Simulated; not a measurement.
# O8Rb4H2, r2SCAN: a self-consistent calculation at fixed positions

Program: an electronic-structure code (development build), plane waves with its own PAW datasets. The cell is a known structure type with other elements put in, then strained and with its atoms displaced. It was generated, and needn't be a real material.

## Input

Lengths are in Å, energies in eV and positions fractional. Keys for the starting density, mixing and convergence are left out.

```yaml
crystal:
  lattice:
    - [0.013542, 6.02875, -0.018078]
    - [6.117259, -3.000541, 0.024427]
    - [3.24587, 0.027706, -6.716317]
  atoms:
    - { symbol: O, position: [0.090133, 0.168479, 0.650903] }
    - { symbol: O, position: [0.93264, 0.880206, 0.321657] }
    - { symbol: Rb, position: [0.536888, 0.048802, 0.756784] }
    - { symbol: Rb, position: [0.476373, 0.957219, 0.234186] }
    - { symbol: O, position: [0.368883, 0.272428, 0.942808] }
    - { symbol: O, position: [0.111135, 0.726414, 0.06638] }
    - { symbol: O, position: [0.621302, 0.721864, 0.096016] }
    - { symbol: O, position: [0.88206, 0.270101, 0.893675] }
    - { symbol: O, position: [0.343071, 0.690251, 0.603029] }
    - { symbol: O, position: [0.633277, 0.313656, 0.387518] }
    - { symbol: H, position: [0.172773, 0.35312, 0.776704] }
    - { symbol: H, position: [0.832494, 0.638073, 0.238396] }
    - { symbol: Rb, position: [0.811092, 0.680916, 0.757159] }
    - { symbol: Rb, position: [0.177141, 0.326201, 0.257885] }
kpoints:
  mp_grid: { grid: [4, 3, 3], shift: [0.5, 0.0, 0.0] }
magnetization:
  spin_polarized: false
scf:
  occupations: { method: methfessel_paxton, width: 0.0743 }
  lower_state_search: "off"
hamiltonian:
  pseudopotentials: { kind: paw }
  xc: r2scan
basis:
  ecutwfc: 500
```

## Result

- Free energy: -17661.9305 eV per cell, -1261.5665 eV per atom (its zero depends on the PAW datasets)
- Energy extrapolated to zero smearing: -17661.9292 eV per cell
- Valence electrons: 86
- k-points at the start of the run: 18
- Spin: not polarised

Electrons near each atom are the smooth valence density's integral over a sphere (radii in Å: O 0.95, Rb 1.40, H 0.66). The spheres may overlap, only waves up to 11 Å⁻¹ are summed, and the values aren't ionic charges.

| Atom | Electrons |
|---|---|
| O 1 | 5.25 |
| O 2 | 5.24 |
| Rb 3 | 7.53 |
| Rb 4 | 7.52 |
| O 5 | 5.26 |
| O 6 | 5.26 |
| O 7 | 5.26 |
| O 8 | 5.27 |
| O 9 | 5.26 |
| O 10 | 5.27 |
| H 11 | 0.35 |
| H 12 | 0.34 |
| Rb 13 | 7.49 |
| Rb 14 | 7.51 |

Long-wave Fourier components of the smooth valence density, as its integral over the cell times exp(-iG·r), in electrons:

| h k l | d, Å | Re | Im |
|---|---|---|---|
| 0 0 1 | 6.724 | 6.25 | -0.77 |
| 0 1 1 | 5.625 | 2.31 | 0.78 |
| 0 1 0 | 5.521 | 5.45 | -1.18 |
| 1 0 0 | 5.295 | -3.50 | -0.55 |
| 1 -1 0 | 5.288 | 0.97 | 1.14 |
| 1 0 1 | 4.671 | -3.36 | 1.89 |
| 1 -1 -1 | 4.637 | -0.20 | 0.65 |
| 1 -1 1 | 3.800 | -1.77 | -3.71 |
| 1 0 -1 | 3.787 | 1.94 | -0.46 |
| 0 1 2 | 3.660 | 8.88 | -0.29 |
| 0 1 -1 | 3.575 | -6.37 | 2.06 |
| 1 1 1 | 3.370 | -3.37 | 0.62 |
| 0 0 2 | 3.362 | -12.9 | -0.39 |
| 1 -2 -1 | 3.354 | -7.58 | 2.33 |

This state isn't known to be the ground state.
